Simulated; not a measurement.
# H2Y, PBE: a self-consistent calculation at fixed positions

Program: an electronic-structure code (development build), plane waves with its own PAW datasets. The cell is a known structure type with other elements put in, then strained and with its atoms displaced. It was generated, and needn't be a real material.

## Input

Lengths are in Å, energies in eV and positions fractional. Keys for the starting density, mixing and convergence are left out.

```yaml
crystal:
  lattice:
    - [3.376465, 0.09023, 0.017686]
    - [-1.610091, 2.950642, -0.033909]
    - [0.019019, -0.031123, 3.677439]
  atoms:
    - { symbol: H, position: [0.423558, 0.736056, 0.448574] }
    - { symbol: H, position: [0.608627, 0.294242, 0.512569] }
    - { symbol: "Y", position: [0.96138, 0.931069, 0.998601] }
kpoints:
  mp_grid: { grid: [6, 6, 5], shift: [0.0, 0.0, 0.0] }
magnetization:
  spin_polarized: false
scf:
  occupations: { method: fermi_dirac }
  lower_state_search: "off"
hamiltonian:
  pseudopotentials: { kind: paw }
  xc: pbe
basis:
  ecutwfc: 420
```

## Result

- Free energy: -3880.0992 eV per cell, -1293.3664 eV per atom (its zero depends on the PAW datasets)
- Energy extrapolated to zero smearing: -3880.0722 eV per cell
- Valence electrons: 13
- k-points at the start of the run: 92
- Spin: not polarised

Electrons near each atom are the smooth valence density's integral over a sphere (radii in Å: H 0.66, Y 1.40). The spheres may overlap, only waves up to 11 Å⁻¹ are summed, and the values aren't ionic charges.

| Atom | Electrons |
|---|---|
| H 1 | 0.59 |
| H 2 | 0.57 |
| Y 3 | 8.89 |

Long-wave Fourier components of the smooth valence density, as the integral over the cell of the density times exp(-iG·r), in electrons:

| h k l | d, Å | Re | Im |
|---|---|---|---|
| 0 0 1 | 3.677 | 4.99 | -0.15 |
| 1 0 0 | 3.007 | 3.88 | 1.39 |
| 0 1 0 | 2.992 | 4.40 | 2.23 |
| 1 -1 0 | 2.874 | 4.29 | -0.92 |
| 0 1 -1 | 2.341 | 3.40 | 1.53 |
| 1 0 1 | 2.329 | 4.34 | 0.94 |
| 1 0 -1 | 2.326 | 4.59 | 0.62 |
| 0 1 1 | 2.301 | 3.77 | 1.56 |
| 1 -1 1 | 2.284 | 4.17 | -0.59 |
| 1 -1 -1 | 2.245 | 3.61 | -0.74 |
| 0 0 2 | 1.838 | 3.08 | 0.20 |
| 1 1 0 | 1.758 | 2.11 | 1.23 |
| 2 -1 0 | 1.686 | 2.38 | 0.03 |
| 1 -2 0 | 1.679 | 2.09 | -1.04 |

This state isn't known to be the ground state.
